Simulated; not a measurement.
# NaCuCl3, PBE +U with spin-orbit coupling: a self-consistent calculation at fixed positions

Program: an electronic-structure code (development build), plane waves with its own PAW datasets. The cell is a known structure type with other elements put in, then strained and with its atoms displaced. It was generated, and needn't be a real material.

## Input

Lengths are in Å, energies in eV and positions fractional. Keys for the starting density, mixing and convergence are left out.

```yaml
crystal:
  lattice:
    - [5.060788, -0.03388, -0.035833]
    - [-0.03388, 5.073521, 0.028352]
    - [-0.035833, 0.028352, 5.087933]
  atoms:
    - { symbol: Na, position: [0.040299, 0.995815, 0.99084] }
    - { symbol: Cu, position: [0.528384, 0.497581, 0.544183], spin: 1, spin_axis: [-0.00704, 0.00557, 0.99996] }
    - { symbol: Cl, position: [0.016116, 0.495458, 0.524426] }
    - { symbol: Cl, position: [0.524158, 0.049905, 0.44745] }
    - { symbol: Cl, position: [0.499236, 0.503426, 0.995206] }
kpoints:
  mp_grid: { grid: [4, 4, 4], shift: [0.5, 0.0, 0.0] }
magnetization:
  noncollinear: true
  spin_orbit: true
scf:
  occupations: { method: fermi_dirac }
hamiltonian:
  pseudopotentials: { kind: paw_fr }
  xc: pbe
  hubbard:
    sites: [{ species: Cu, l: d, u_eff: 2.56 }]
    projectors: all-electron-ortho-atomic
basis:
  ecutwfc: 420
```

## Result

- Free energy: -11354.2408 eV per cell, -2270.8482 eV per atom (its zero depends on the PAW datasets)
- Energy extrapolated to zero smearing: -11354.1965 eV per cell
- Valence electrons: 49
- k-points at the start of the run: 64
- Spin: spinor wavefunctions, with every site's spin moment under 0.01 μB

Electrons near each atom are the smooth valence density's integral over a sphere (radii in Å: Na 1.40, Cu 1.40, Cl 1.28). The spheres may overlap, only waves up to 11 Å⁻¹ are summed, and the values aren't ionic charges.

| Atom | Electrons |
|---|---|
| Na 1 | 8.02 |
| Cu 2 | 18.25 |
| Cl 3 | 6.15 |
| Cl 4 | 6.16 |
| Cl 5 | 6.17 |

Eigenvalues of the Hubbard occupation matrices (spin and orbital together):

- Cu 2 3d: 0.89 0.89 0.93 0.93 0.99 0.99 1.00 1.00 1.00 1.00

Long-wave Fourier components of the smooth valence density, as its integral over the cell times exp(-iG·r), in electrons:

| h k l | d, Å | Re | Im |
|---|---|---|---|
| 0 0 1 | 5.087 | -13.8 | 4.32 |
| 0 1 0 | 5.073 | -15.1 | -1.83 |
| 1 0 0 | 5.060 | -14.8 | 1.33 |
| 1 0 -1 | 3.613 | 17.2 | -2.73 |
| 0 1 1 | 3.612 | 17.5 | -4.11 |
| 1 -1 0 | 3.607 | 17.6 | -4.98 |
| 0 1 -1 | 3.573 | 18.2 | 7.92 |
| 1 0 1 | 3.563 | 16.4 | -6.52 |
| 1 1 0 | 3.559 | 18.2 | -1.90 |
| 1 -1 -1 | 2.967 | 2.13 | -3.89 |
| 1 1 -1 | 2.919 | 1.11 | -5.81 |
| 1 -1 1 | 2.918 | 3.17 | 5.94 |
| 1 1 1 | 2.913 | 3.44 | 3.84 |
| 0 0 2 | 2.544 | 24.7 | -5.39 |

This state isn't known to be the ground state.
